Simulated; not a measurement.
# ClI2NLi6, a composed functional: a self-consistent calculation at fixed positions

Program: an electronic-structure code (development build), plane waves with its own PAW datasets. The cell is a known structure type with other elements put in, then strained and with its atoms displaced. It was generated, and needn't be a real material.

## Input

Lengths are in Å, energies in eV and positions fractional. Keys for the starting density, mixing and convergence are left out.

```yaml
crystal:
  lattice:
    - [0.004085, 4.670728, 4.670452]
    - [4.674825, 0.000523, 4.674014]
    - [4.673358, 4.672823, 0.001989]
  atoms:
    - { symbol: Cl, position: [0.001288, 0.996265, 0.002655] }
    - { symbol: I, position: [0.746242, 0.754015, 0.750123] }
    - { symbol: I, position: [0.244918, 0.252843, 0.255709] }
    - { symbol: "N", position: [0.501416, 0.499392, 0.500731] }
    - { symbol: Li, position: [0.685446, 0.314507, 0.682513] }
    - { symbol: Li, position: [0.684342, 0.316715, 0.318337] }
    - { symbol: Li, position: [0.31768, 0.683624, 0.315086] }
    - { symbol: Li, position: [0.314883, 0.690238, 0.680764] }
    - { symbol: Li, position: [0.685893, 0.685678, 0.311237] }
    - { symbol: Li, position: [0.316477, 0.321887, 0.677811] }
kpoints:
  mp_grid: { grid: [2, 2, 2], shift: [0, 0, 0] }
magnetization:
  spin_polarized: false
scf:
  occupations: { method: fermi_dirac, width: 0.0965 }
hamiltonian:
  pseudopotentials: { kind: paw }
  xc: { exchange: pbe, correlation: pbe, exx: { coeff: 0.327 } }
basis:
  ecutwfc: 420
```

## Result

The hybrid ran on the mesh above. Its free energy and density were then corrected to a 4×4×4 mesh, by adding the change that a PBE run showed between the two meshes.

- Free energy: -17738.3095 eV per cell, -1773.8310 eV per atom (its zero depends on the PAW datasets)
- Valence electrons: 64
- k-points at the start of the run: 8
- Spin: not polarised

Electrons near each atom are the smooth valence density's integral over a sphere (radii in Å: Cl 1.28, I 1.40, N 1.02, Li 1.40). The spheres may overlap, only waves up to 11 Å⁻¹ are summed, and the values aren't ionic charges.

| Atom | Electrons |
|---|---|
| Cl 1 | 6.20 |
| I 2 | 15.11 |
| I 3 | 15.11 |
| N 4 | 5.17 |
| Li 5 | 3.42 |
| Li 6 | 3.45 |
| Li 7 | 3.39 |
| Li 8 | 3.35 |
| Li 9 | 3.36 |
| Li 10 | 3.48 |

Long-wave Fourier components of the smooth valence density, as its integral over the cell times exp(-iG·r), in electrons:

| h k l | d, Å | Re | Im |
|---|---|---|---|
| 1 1 1 | 5.397 | -4.70 | 0.06 |
| 0 1 0 | 5.396 | -4.77 | 0.19 |
| 0 0 1 | 5.394 | -5.52 | -0.15 |
| 1 0 0 | 5.391 | -4.76 | 0.03 |
| 0 1 1 | 4.672 | -10.7 | 1.28 |
| 1 0 1 | 4.671 | -10.8 | -0.30 |
| 1 1 0 | 4.671 | -10.7 | -0.12 |
| 1 2 1 | 3.305 | 28.9 | -0.48 |
| 1 1 2 | 3.304 | 28.9 | -0.65 |
| 0 1 -1 | 3.304 | 28.9 | 0.19 |
| 2 1 1 | 3.303 | 28.9 | 0.20 |
| 1 -1 0 | 3.303 | 28.8 | 0.94 |
| 1 0 -1 | 3.301 | 28.8 | 1.07 |
| 1 2 2 | 2.818 | -0.40 | -0.10 |

This state isn't known to be the ground state.
